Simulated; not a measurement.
# LaSb, PBE: a self-consistent calculation at fixed positions

Program: an electronic-structure code (development build), plane waves with its own PAW datasets. The cell is a known structure type with other elements put in, then strained and with its atoms displaced. It was generated, and needn't be a real material.

## Input

Lengths are in Å, energies in eV and positions fractional. Keys for the starting density, mixing and convergence are left out.

```yaml
crystal:
  lattice:
    - [0.047732, 3.305375, 3.076878]
    - [3.238898, 0.058398, 3.066212]
    - [3.209831, 3.265643, 0.087464]
  atoms:
    - { symbol: La, position: [0.001159, 0.99887, 0.968283] }
    - { symbol: Sb, position: [0.514416, 0.469722, 0.482591] }
kpoints:
  mp_grid: { grid: [5, 5, 5], shift: [0.5, 0.0, 0.0] }
magnetization:
  spin_polarized: false
scf:
  occupations: { method: fermi_dirac }
  lower_state_search: "off"
hamiltonian:
  pseudopotentials: { kind: paw }
  xc: pbe
basis:
  ecutwfc: 420
```

## Result

- Free energy: -12736.8585 eV per cell, -6368.4293 eV per atom (its zero depends on the PAW datasets)
- Energy extrapolated to zero smearing: -12736.8520 eV per cell
- Valence electrons: 26
- k-points at the start of the run: 63
- Spin: not polarised

Electrons near each atom are the smooth valence density's integral over a sphere (radii in Å: La 1.40, Sb 1.40). The spheres may overlap, only waves up to 11 Å⁻¹ are summed, and the values aren't ionic charges.

| Atom | Electrons |
|---|---|
| La 1 | 8.25 |
| Sb 2 | 13.35 |

Long-wave Fourier components of the smooth valence density, as its integral over the cell times exp(-iG·r), in electrons:

| h k l | d, Å | Re | Im |
|---|---|---|---|
| 1 1 1 | 3.721 | -4.93 | -1.10 |
| 1 0 0 | 3.645 | -5.00 | 0.90 |
| 0 1 0 | 3.630 | -4.85 | -1.93 |
| 0 0 1 | 3.583 | -5.08 | -0.08 |
| 1 0 1 | 3.255 | 14.0 | 1.03 |
| 0 1 1 | 3.200 | 13.3 | 3.69 |
| 1 1 0 | 3.026 | 12.9 | 0.90 |
| 1 1 2 | 2.288 | 8.52 | 3.00 |
| 1 -1 0 | 2.276 | 8.71 | -1.90 |
| 2 1 1 | 2.252 | 8.69 | 1.20 |
| 1 2 1 | 2.226 | 8.05 | 2.97 |
| 0 1 -1 | 2.183 | 8.31 | 0.14 |
| 1 0 -1 | 2.172 | 8.14 | -1.66 |
| 2 1 2 | 1.971 | -4.25 | -0.76 |

This state isn't known to be the ground state.
